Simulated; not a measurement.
# RuTi, a composed functional: a self-consistent calculation at fixed positions

Program: an electronic-structure code (development build), plane waves with its own PAW datasets. The cell matches entry 1527977 of the Crystallography Open Database, at 1.025 times its volume per atom.

## Input

Lengths are in Å, energies in eV and positions fractional. Keys for the starting density, mixing and convergence are left out.

```yaml
crystal:
  lattice:
    - [3.09258218, 0.0, 0.0]
    - [0.0, 3.09258218, 0.0]
    - [0.0, 0.0, 3.09258218]
  atoms:
    - { symbol: Ru, position: [0.0, 0.0, 0.0] }
    - { symbol: Ti, position: [0.5, 0.5, 0.5] }
kpoints:
  mp_grid: { grid: [6, 6, 6], shift: [0.0, 0.0, 0.0] }
magnetization:
  spin_polarized: false
scf:
  occupations: { method: fermi_dirac }
  lower_state_search: "off"
hamiltonian:
  pseudopotentials: { kind: paw }
  xc: { exchange: { pbe: 0.79, rpbe: 0.21 }, correlation: lda }
basis:
  ecutwfc: 420
```

## Result

- Free energy: -8454.1378 eV per cell, -4227.0689 eV per atom (its zero depends on the PAW datasets)
- Energy extrapolated to zero smearing: -8454.1199 eV per cell
- Valence electrons: 28
- k-points at the start of the run: 20
- Spin: not polarised

Electrons near each atom are the smooth valence density's integral over a sphere (radii in Å: Ru 1.40, Ti 1.40). The spheres may overlap, only waves up to 11 Å⁻¹ are summed, and the values aren't ionic charges.

| Atom | Electrons |
|---|---|
| Ru 1 | 15.33 |
| Ti 2 | 11.18 |

Long-wave Fourier components of the smooth valence density, as its integral over the cell times exp(-iG·r), in electrons:

| h k l | d, Å | Re | Im |
|---|---|---|---|
| 0 0 1 | 3.093 | 2.48 | 0.00 |
| 0 1 0 | 3.093 | 2.48 | 0.00 |
| 1 0 0 | 3.093 | 2.48 | 0.00 |
| 0 1 1 | 2.187 | 12.0 | 0.00 |
| 0 1 -1 | 2.187 | 12.0 | 0.00 |
| 1 0 1 | 2.187 | 12.0 | 0.00 |
| 1 0 -1 | 2.187 | 12.0 | 0.00 |
| 1 1 0 | 2.187 | 12.0 | 0.00 |
| 1 -1 0 | 2.187 | 12.0 | 0.00 |
| 1 1 1 | 1.786 | 0.54 | 0.00 |
| 1 1 -1 | 1.786 | 0.54 | 0.00 |
| 1 -1 1 | 1.786 | 0.54 | 0.00 |
| 1 -1 -1 | 1.786 | 0.54 | 0.00 |
| 0 0 2 | 1.546 | 6.50 | 0.00 |

This state isn't known to be the ground state.
